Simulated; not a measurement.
# SnNiDy, PBE: a self-consistent calculation at fixed positions

Program: an electronic-structure code (development build), plane waves with its own PAW datasets. The cell is a known structure type with other elements put in, at an estimated volume. It was generated, and needn't be a real material.

## Input

Lengths are in Å, energies in eV and positions fractional. Keys for the starting density, mixing and convergence are left out.

```yaml
crystal:
  lattice:
    - [0.0, 3.19991748, 3.19991748]
    - [3.19991748, 0.0, 3.19991748]
    - [3.19991748, 3.19991748, 0.0]
  atoms:
    - { symbol: Sn, position: [0.0, 0.0, 0.0], spin: 0.0 }
    - { symbol: Ni, position: [0.25, 0.25, 0.25], spin: 2.0 }
    - { symbol: Dy, position: [0.5, 0.5, 0.5], spin: 5.0 }
kpoints:
  mp_grid: { grid: [5, 5, 5], shift: [0.0, 0.0, 0.0] }
magnetization:
  spin_polarized: true
scf:
  occupations: { method: methfessel_paxton, width: 0.0624 }
hamiltonian:
  pseudopotentials: { kind: paw }
  xc: pbe
basis:
  ecutwfc: 420
```

## Result

- Free energy: -22470.8296 eV per cell, -7490.2765 eV per atom (its zero depends on the PAW datasets)
- Energy extrapolated to zero smearing: -22470.8299 eV per cell
- Valence electrons: 52
- k-points at the start of the run: 63 (the crystal's symmetry wasn't imposed)
- Spin: collinear
- Total spin moment of the cell: about 5.3 μB

Electrons near each atom are the smooth valence density's integral over a sphere (radii in Å: Sn 1.40, Ni 1.38, Dy 1.40). The spheres may overlap, only waves up to 11 Å⁻¹ are summed, and the values aren't ionic charges. The spin moments are the program's own, from other spheres that don't overlap.

| Atom | Electrons | Spin moment, μB |
|---|---|---|
| Sn 1 | 12.38 | 0.06 |
| Ni 2 | 17.68 | 0.26 |
| Dy 3 | 17.88 | 4.78 |

Long-wave Fourier components of the smooth valence density, as the integral over the cell of the density times exp(-iG·r), in electrons:

| h k l | d, Å | Re | Im |
|---|---|---|---|
| 0 0 1 | 3.695 | -4.74 | -14.9 |
| 0 1 0 | 3.695 | -4.74 | -14.9 |
| 1 0 0 | 3.695 | -4.74 | -14.9 |
| 1 1 1 | 3.695 | -4.74 | 14.9 |
| 0 1 1 | 3.200 | 7.68 | 0.00 |
| 1 0 1 | 3.200 | 7.67 | 0.00 |
| 1 1 0 | 3.200 | 7.67 | 0.00 |
| 0 1 -1 | 2.263 | 27.4 | 0.00 |
| 1 0 -1 | 2.263 | 27.4 | 0.00 |
| 1 1 2 | 2.263 | 27.4 | 0.00 |
| 1 -1 0 | 2.263 | 27.4 | 0.00 |
| 1 2 1 | 2.263 | 27.4 | 0.00 |
| 2 1 1 | 2.263 | 27.4 | 0.00 |
| 0 1 2 | 1.930 | -3.27 | 10.1 |

This state isn't known to be the ground state. An open f shell has many self-consistent states, and a run often ends in a higher one.
